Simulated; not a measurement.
# Er2In2S4O2, PBE: a self-consistent calculation at fixed positions

Program: an electronic-structure code (development build), plane waves with its own PAW datasets. The cell is a known structure type with other elements put in, then strained and with its atoms displaced. It was generated, and needn't be a real material.

## Input

Lengths are in Å, energies in eV and positions fractional. Keys for the starting density, mixing and convergence are left out.

```yaml
crystal:
  lattice:
    - [3.878479, 0.045283, -0.05663]
    - [0.045342, 3.987906, -0.052624]
    - [-0.180257, -0.167289, 12.434145]
  atoms:
    - { symbol: Er, position: [0.240634, 0.244668, 0.093058] }
    - { symbol: Er, position: [0.750395, 0.744043, 0.912223] }
    - { symbol: In, position: [0.296424, 0.282662, 0.6115] }
    - { symbol: In, position: [0.762293, 0.723046, 0.387596] }
    - { symbol: S, position: [0.197675, 0.215829, 0.414948] }
    - { symbol: S, position: [0.778002, 0.747828, 0.59366] }
    - { symbol: S, position: [0.268666, 0.245593, 0.785423] }
    - { symbol: S, position: [0.75972, 0.697169, 0.202567] }
    - { symbol: O, position: [0.69949, 0.242821, 0.016366] }
    - { symbol: O, position: [0.248157, 0.742482, 0.006995] }
kpoints:
  mp_grid: { grid: [5, 5, 2], shift: [0.5, 0.0, 0.0] }
magnetization:
  spin_polarized: false
scf:
  occupations: { method: fermi_dirac }
  lower_state_search: "off"
hamiltonian:
  pseudopotentials: { kind: paw }
  xc: pbe
basis:
  ecutwfc: 420
```

## Result

- Free energy: -40120.5442 eV per cell, -4012.0544 eV per atom (its zero depends on the PAW datasets)
- Energy extrapolated to zero smearing: -40119.9732 eV per cell
- Valence electrons: 106
- k-points at the start of the run: 26
- Spin: not polarised

Electrons near each atom are the smooth valence density's integral over a sphere (radii in Å: Er 1.40, In 1.40, S 1.32, O 0.95). The spheres may overlap, only waves up to 11 Å⁻¹ are summed, and the values aren't ionic charges.

| Atom | Electrons |
|---|---|
| Er 1 | 20.15 |
| Er 2 | 19.94 |
| In 3 | 11.64 |
| In 4 | 11.51 |
| S 5 | 5.38 |
| S 6 | 5.34 |
| S 7 | 5.46 |
| S 8 | 5.37 |
| O 9 | 5.70 |
| O 10 | 5.69 |

Long-wave Fourier components of the smooth valence density, as its integral over the cell times exp(-iG·r), in electrons:

| h k l | d, Å | Re | Im |
|---|---|---|---|
| 0 0 1 | 12.427 | 22.0 | -1.15 |
| 0 0 2 | 6.213 | 26.8 | -3.12 |
| 0 0 3 | 4.142 | 10.6 | -2.71 |
| 0 1 0 | 3.986 | -3.91 | -0.07 |
| 1 0 0 | 3.877 | -0.81 | 0.28 |
| 0 1 -1 | 3.825 | 5.06 | 0.55 |
| 0 1 1 | 3.767 | -2.08 | 0.53 |
| 1 0 -1 | 3.731 | 2.00 | 3.34 |
| 1 0 1 | 3.671 | -3.65 | -3.25 |
| 0 1 -2 | 3.396 | 36.6 | 0.55 |
| 1 0 -2 | 3.332 | 34.2 | -1.96 |
| 0 1 2 | 3.316 | -35.2 | 1.55 |
| 1 0 2 | 3.247 | -34.7 | 3.05 |
| 0 0 4 | 3.107 | -25.3 | -0.76 |

This state isn't known to be the ground state.
